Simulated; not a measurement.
# Mg2Co2O6, a composed functional: a self-consistent calculation at fixed positions

Program: an electronic-structure code (development build), plane waves with its own PAW datasets. The cell is a known structure type with other elements put in, at an estimated volume. It was generated, and needn't be a real material.

## Input

Lengths are in Å, energies in eV and positions fractional. Keys for the starting density, mixing and convergence are left out.

```yaml
crystal:
  lattice:
    - [2.25146524, -4.35747823, 0.0]
    - [2.25146524, -1.59708263, -4.05425128]
    - [5.34244616, 0.0, 0.0]
  atoms:
    - { symbol: Mg, position: [0.642, 0.642, 0.074] }
    - { symbol: Mg, position: [0.358, 0.358, 0.926] }
    - { symbol: Co, position: [0.858, 0.858, 0.426] }
    - { symbol: Co, position: [0.142, 0.142, 0.574] }
    - { symbol: O, position: [0.055, 0.75, 0.75] }
    - { symbol: O, position: [0.445, 0.055, 0.75] }
    - { symbol: O, position: [0.75, 0.445, 0.75] }
    - { symbol: O, position: [0.945, 0.25, 0.25] }
    - { symbol: O, position: [0.555, 0.945, 0.25] }
    - { symbol: O, position: [0.25, 0.555, 0.25] }
kpoints:
  mp_grid: { grid: [5, 5, 4], shift: [0.0, 0.0, 0.0] }
magnetization:
  spin_polarized: false
scf:
  occupations: { method: tetrahedron }
  lower_state_search: "off"
hamiltonian:
  pseudopotentials: { kind: paw }
  xc:
    exchange: { pbe: { weight: 1.0, kappa: 0.78, mu: 0.2328 } }
    correlation: pbe
basis:
  ecutwfc: 420
```

## Result

- Free energy: -17521.3816 eV per cell, -1752.1382 eV per atom (its zero depends on the PAW datasets)
- Valence electrons: 90
- k-points at the start of the run: 51
- Spin: not polarised

Electrons near each atom are the smooth valence density's integral over a sphere (radii in Å: Mg 1.40, Co 1.39, O 0.95). The spheres may overlap, only waves up to 11 Å⁻¹ are summed, and the values aren't ionic charges.

| Atom | Electrons |
|---|---|
| Mg 1 | 10.45 |
| Mg 2 | 10.45 |
| Co 3 | 17.30 |
| Co 4 | 17.30 |
| O 5 | 5.67 |
| O 6 | 5.67 |
| O 7 | 5.67 |
| O 8 | 5.67 |
| O 9 | 5.67 |
| O 10 | 5.67 |

Long-wave Fourier components of the smooth valence density, as its integral over the cell times exp(-iG·r), in electrons:

| h k l | d, Å | Re | Im |
|---|---|---|---|
| 0 0 1 | 4.530 | -11.0 | 0.00 |
| 1 0 0 | 4.054 | 7.50 | 0.00 |
| 1 1 1 | 4.054 | 7.50 | 0.00 |
| 0 1 0 | 4.054 | 7.50 | 0.00 |
| 1 1 0 | 3.602 | -12.1 | 0.00 |
| 1 0 1 | 3.602 | -12.1 | 0.00 |
| 0 1 1 | 3.602 | -12.1 | 0.00 |
| 1 0 -1 | 2.653 | -30.7 | 0.00 |
| 0 1 -1 | 2.653 | -30.7 | 0.00 |
| 1 1 2 | 2.653 | -30.7 | 0.00 |
| 2 1 1 | 2.452 | 24.1 | 0.00 |
| 1 -1 0 | 2.452 | 24.1 | 0.00 |
| 1 2 1 | 2.452 | 24.1 | 0.00 |
| 1 1 -1 | 2.289 | -2.17 | 0.00 |

This state isn't known to be the ground state.
